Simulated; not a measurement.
# I2Ba2H2, PBE: a self-consistent calculation at fixed positions

Program: an electronic-structure code (development build), plane waves with its own PAW datasets. The cell is strained, with displaced atoms. It was generated, and needn't be a real material.

## Input

Lengths are in Å, energies in eV and positions fractional. Keys for the starting density, mixing and convergence are left out.

```yaml
crystal:
  lattice:
    - [4.762517, -0.021511, -0.046191]
    - [-0.021511, 4.861142, -0.024548]
    - [-0.075926, -0.040351, 7.885312]
  atoms:
    - { symbol: I, position: [0.256921, 0.252023, 0.660995] }
    - { symbol: I, position: [0.758809, 0.746442, 0.336933] }
    - { symbol: Ba, position: [0.241973, 0.262369, 0.176126] }
    - { symbol: Ba, position: [0.757882, 0.758382, 0.823996] }
    - { symbol: H, position: [0.758572, 0.240907, 0.993996] }
    - { symbol: H, position: [0.244972, 0.734038, 0.992766] }
kpoints:
  mp_grid: { grid: [4, 4, 3], shift: [0.5, 0.5, 0.5] }
magnetization:
  spin_polarized: false
scf:
  occupations: { method: gaussian, width: 0.0387 }
  lower_state_search: "off"
hamiltonian:
  pseudopotentials: { kind: paw }
  xc: pbe
basis:
  ecutwfc: 420
```

## Result

- Free energy: -26964.0066 eV per cell, -4494.0011 eV per atom (its zero depends on the PAW datasets)
- Energy extrapolated to zero smearing: -26964.0066 eV per cell
- Valence electrons: 56
- k-points at the start of the run: 24
- Spin: not polarised

Electrons near each atom are the smooth valence density's integral over a sphere (radii in Å: I 1.40, Ba 1.40, H 0.66). The spheres may overlap, only waves up to 11 Å⁻¹ are summed, and the values aren't ionic charges.

| Atom | Electrons |
|---|---|
| I 1 | 15.13 |
| I 2 | 15.13 |
| Ba 3 | 7.32 |
| Ba 4 | 7.32 |
| H 5 | 0.62 |
| H 6 | 0.62 |

Long-wave Fourier components of the smooth valence density, as its integral over the cell times exp(-iG·r), in electrons:

| h k l | d, Å | Re | Im |
|---|---|---|---|
| 0 0 1 | 7.884 | -6.98 | -0.01 |
| 0 1 0 | 4.861 | -0.69 | 0.00 |
| 1 0 0 | 4.762 | 0.86 | -0.01 |
| 0 1 -1 | 4.157 | -12.0 | -0.58 |
| 0 1 1 | 4.119 | 12.2 | 0.88 |
| 1 0 -1 | 4.111 | -11.8 | 1.23 |
| 1 0 1 | 4.041 | 12.3 | -0.91 |
| 0 0 2 | 3.942 | -15.3 | 0.02 |
| 1 -1 0 | 3.417 | 29.0 | -0.51 |
| 1 1 0 | 3.386 | -28.8 | 1.65 |
| 1 -1 -1 | 3.143 | -9.40 | 1.06 |
| 1 1 -1 | 3.135 | 9.87 | -0.33 |
| 1 -1 1 | 3.128 | -9.43 | 0.88 |
| 1 1 1 | 3.088 | 8.89 | 0.00 |

This state isn't known to be the ground state.
